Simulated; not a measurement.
# Au2Sc2P4, r2SCAN: a self-consistent calculation at fixed positions

Program: an electronic-structure code (development build), plane waves with its own PAW datasets. The cell is a known structure type with other elements put in, then strained and with its atoms displaced. It was generated, and needn't be a real material.

## Input

Lengths are in Å, energies in eV and positions fractional. Keys for the starting density, mixing and convergence are left out.

```yaml
crystal:
  lattice:
    - [1.819086, 3.149945, 0.00273]
    - [-1.820907, 3.150996, 0.00319]
    - [-0.001753, 0.01303, 13.873461]
  atoms:
    - { symbol: Au, position: [0.290576, 0.31512, 0.249507] }
    - { symbol: Au, position: [0.737681, 0.700047, 0.751298] }
    - { symbol: Sc, position: [0.925218, 0.995677, 0.019036] }
    - { symbol: Sc, position: [0.961733, 0.090719, 0.506751] }
    - { symbol: P, position: [0.341809, 0.310472, 0.088791] }
    - { symbol: P, position: [0.60529, 0.746601, 0.587373] }
    - { symbol: P, position: [0.331212, 0.336609, 0.438333] }
    - { symbol: P, position: [0.672646, 0.682833, 0.925404] }
kpoints:
  mp_grid: { grid: [6, 6, 2], shift: [0.0, 0.5, 0.5] }
magnetization:
  spin_polarized: false
scf:
  occupations: { method: fermi_dirac, width: 0.0162 }
  lower_state_search: "off"
hamiltonian:
  pseudopotentials: { kind: paw }
  xc: r2scan
basis:
  ecutwfc: 500
```

## Result

- Free energy: -33641.6267 eV per cell, -4205.2033 eV per atom (its zero depends on the PAW datasets)
- Energy extrapolated to zero smearing: -33641.6241 eV per cell
- Valence electrons: 80
- k-points at the start of the run: 36
- Spin: not polarised

Electrons near each atom are the smooth valence density's integral over a sphere (radii in Å: Au 1.40, Sc 1.40, P 1.39). The spheres may overlap, only waves up to 11 Å⁻¹ are summed, and the values aren't ionic charges.

| Atom | Electrons |
|---|---|
| Au 1 | 17.82 |
| Au 2 | 17.83 |
| Sc 3 | 10.53 |
| Sc 4 | 10.60 |
| P 5 | 5.19 |
| P 6 | 4.86 |
| P 7 | 4.89 |
| P 8 | 4.65 |

Long-wave Fourier components of the smooth valence density, as its integral over the cell times exp(-iG·r), in electrons:

| h k l | d, Å | Re | Im |
|---|---|---|---|
| 0 0 1 | 13.873 | -0.04 | -0.50 |
| 0 0 2 | 6.937 | -6.26 | -4.12 |
| 0 0 3 | 4.625 | -1.88 | -1.70 |
| 0 0 4 | 3.468 | 36.5 | -3.96 |
| 0 1 0 | 3.153 | 1.00 | -2.86 |
| 1 0 0 | 3.151 | 3.74 | 4.55 |
| 1 1 0 | 3.151 | -13.3 | 4.15 |
| 0 1 1 | 3.075 | -24.8 | 4.60 |
| 0 1 -1 | 3.074 | 26.0 | 2.77 |
| 1 1 1 | 3.074 | 14.5 | 2.88 |
| 1 0 1 | 3.073 | -26.1 | 3.57 |
| 1 0 -1 | 3.072 | 25.7 | 0.73 |
| 1 1 -1 | 3.071 | -15.9 | 7.28 |
| 0 1 2 | 2.871 | 17.2 | -6.05 |

This state isn't known to be the ground state.
